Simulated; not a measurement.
# IrSr2H6, a composed functional: a self-consistent calculation at fixed positions

Program: an electronic-structure code (development build), plane waves with its own PAW datasets. The cell is a known structure type with other elements put in, then strained and with its atoms displaced. It was generated, and needn't be a real material.

## Input

Lengths are in Å, energies in eV and positions fractional. Keys for the starting density, mixing and convergence are left out.

```yaml
crystal:
  lattice:
    - [-0.080429, 3.875612, 3.904257]
    - [3.747117, -0.054865, 3.878693]
    - [3.686426, 3.789358, 0.005825]
  atoms:
    - { symbol: Ir, position: [0.008617, 0.986228, 0.974253] }
    - { symbol: Sr, position: [0.27898, 0.269705, 0.210789] }
    - { symbol: Sr, position: [0.780924, 0.746171, 0.741792] }
    - { symbol: H, position: [0.782027, 0.196761, 0.188] }
    - { symbol: H, position: [0.216169, 0.771701, 0.226023] }
    - { symbol: H, position: [0.214584, 0.766332, 0.806011] }
    - { symbol: H, position: [0.737691, 0.217116, 0.839021] }
    - { symbol: H, position: [0.211627, 0.23508, 0.771442] }
    - { symbol: H, position: [0.751243, 0.809629, 0.244967] }
kpoints:
  mp_grid: { grid: [4, 4, 4], shift: [0.5, 0.0, 0.0] }
magnetization:
  spin_polarized: false
scf:
  occupations: { method: fermi_dirac }
  lower_state_search: "off"
hamiltonian:
  pseudopotentials: { kind: paw }
  xc:
    exchange: { pbe: { weight: 1.0, kappa: 1.025, mu: 0.1958 } }
    correlation: pbesol
basis:
  ecutwfc: 420
```

## Result

- Free energy: -19097.4801 eV per cell, -2121.9422 eV per atom (its zero depends on the PAW datasets)
- Energy extrapolated to zero smearing: -19097.4535 eV per cell
- Valence electrons: 43
- k-points at the start of the run: 32
- Spin: not polarised

Electrons near each atom are the smooth valence density's integral over a sphere (radii in Å: Ir 1.40, Sr 1.40, H 0.66). The spheres may overlap, only waves up to 11 Å⁻¹ are summed, and the values aren't ionic charges.

| Atom | Electrons |
|---|---|
| Ir 1 | 16.73 |
| Sr 2 | 8.07 |
| Sr 3 | 8.06 |
| H 4 | 0.75 |
| H 5 | 0.67 |
| H 6 | 0.86 |
| H 7 | 0.74 |
| H 8 | 0.67 |
| H 9 | 0.69 |

Long-wave Fourier components of the smooth valence density, as its integral over the cell times exp(-iG·r), in electrons:

| h k l | d, Å | Re | Im |
|---|---|---|---|
| 1 0 0 | 4.502 | 14.0 | -0.72 |
| 0 1 0 | 4.462 | 13.2 | 1.21 |
| 1 1 1 | 4.375 | 13.9 | 2.66 |
| 0 0 1 | 4.367 | 15.5 | 2.23 |
| 1 1 0 | 3.888 | 2.44 | 3.77 |
| 1 0 1 | 3.858 | 2.14 | 2.06 |
| 0 1 1 | 3.755 | 1.90 | 1.13 |
| 2 1 1 | 2.750 | 15.8 | -0.98 |
| 1 -1 0 | 2.742 | 16.0 | -2.10 |
| 0 1 -1 | 2.728 | 15.9 | -2.31 |
| 1 0 -1 | 2.708 | 15.2 | -4.37 |
| 1 2 1 | 2.695 | 15.6 | 1.34 |
| 1 1 2 | 2.642 | 15.1 | 3.40 |
| 2 0 1 | 2.353 | 6.30 | 0.56 |

This state isn't known to be the ground state.
